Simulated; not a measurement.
# Na4H4C4B2N2, a composed functional: a self-consistent calculation at fixed positions

Program: an electronic-structure code (development build), plane waves with its own PAW datasets. The cell is a stack of two films. It was generated, and needn't be a real material.

## Input

Lengths are in Å, energies in eV and positions fractional. Keys for the starting density, mixing and convergence are left out.

```yaml
crystal:
  lattice:
    - [3.459026, 0.026243, -0.052102]
    - [0.026246, 3.384272, 0.05222]
    - [-0.205201, 0.20564, 13.368336]
  atoms:
    - { symbol: Na, position: [0.136118, 0.451815, 0.084254] }
    - { symbol: Na, position: [0.595042, 0.965621, 0.250669] }
    - { symbol: Na, position: [0.094535, 0.506777, 0.427282] }
    - { symbol: Na, position: [0.614641, 0.977892, 0.596786] }
    - { symbol: H, position: [0.648513, 0.949589, 0.084538] }
    - { symbol: H, position: [0.148381, 0.467618, 0.248524] }
    - { symbol: H, position: [0.617348, 0.974435, 0.435465] }
    - { symbol: H, position: [0.154952, 0.453367, 0.595799] }
    - { symbol: C, position: [0.564134, 0.809647, 0.881278] }
    - { symbol: C, position: [0.038023, 0.761947, 0.749927] }
    - { symbol: B, position: [0.567241, 0.281739, 0.752653] }
    - { symbol: B, position: [0.026357, 0.261482, 0.886938] }
    - { symbol: "N", position: [0.292919, 0.545785, 0.815503] }
    - { symbol: "N", position: [0.786033, 0.015517, 0.80842] }
    - { symbol: C, position: [0.347643, 0.00335, 0.943411] }
    - { symbol: C, position: [0.798661, 0.553582, 0.948493] }
kpoints:
  mp_grid: { grid: [5, 5, 2], shift: [0.0, 0.5, 0.0] }
magnetization:
  spin_polarized: false
scf:
  occupations: { method: fermi_dirac, width: 0.0115 }
  lower_state_search: "off"
hamiltonian:
  pseudopotentials: { kind: paw }
  xc: { exchange: { rpbe: 0.26, rpw86: 0.74 }, correlation: pbe }
basis:
  ecutwfc: 420
```

## Result

- Free energy: -8135.0724 eV per cell, -508.4420 eV per atom (its zero depends on the PAW datasets)
- Energy extrapolated to zero smearing: -8135.0707 eV per cell
- Valence electrons: 72
- k-points at the start of the run: 26
- Spin: not polarised

Electrons near each atom are the smooth valence density's integral over a sphere (radii in Å: Na 1.40, H 0.66, C 1.06, B 1.15, N 1.02). The spheres may overlap, only waves up to 11 Å⁻¹ are summed, and the values aren't ionic charges.

| Atom | Electrons |
|---|---|
| Na 1 | 8.52 |
| Na 2 | 8.31 |
| Na 3 | 8.31 |
| Na 4 | 8.42 |
| H 5 | 0.58 |
| H 6 | 0.64 |
| H 7 | 0.65 |
| H 8 | 0.60 |
| C 9 | 5.28 |
| C 10 | 4.33 |
| B 11 | 3.77 |
| B 12 | 4.19 |
| N 13 | 5.53 |
| N 14 | 5.83 |
| C 15 | 4.32 |
| C 16 | 4.18 |

Long-wave Fourier components of the smooth valence density, as its integral over the cell times exp(-iG·r), in electrons:

| h k l | d, Å | Re | Im |
|---|---|---|---|
| 0 0 1 | 13.359 | 7.69 | 9.46 |
| 0 0 2 | 6.679 | -1.98 | 7.45 |
| 0 0 3 | 4.453 | -6.81 | 1.12 |
| 1 0 0 | 3.458 | -1.25 | 0.33 |
| 0 1 0 | 3.383 | 0.92 | 3.85 |
| 1 0 -1 | 3.373 | 5.16 | -1.79 |
| 0 0 4 | 3.340 | -2.56 | -5.20 |
| 1 0 1 | 3.322 | -1.78 | -5.08 |
| 0 1 1 | 3.304 | -6.38 | 2.81 |
| 0 1 -1 | 3.255 | -1.91 | -5.04 |
| 1 0 -2 | 3.110 | 5.50 | -9.18 |
| 0 1 2 | 3.056 | -12.9 | -6.95 |
| 1 0 2 | 3.033 | 8.57 | -2.39 |
| 0 1 -2 | 2.981 | -7.50 | 1.90 |

This state isn't known to be the ground state.
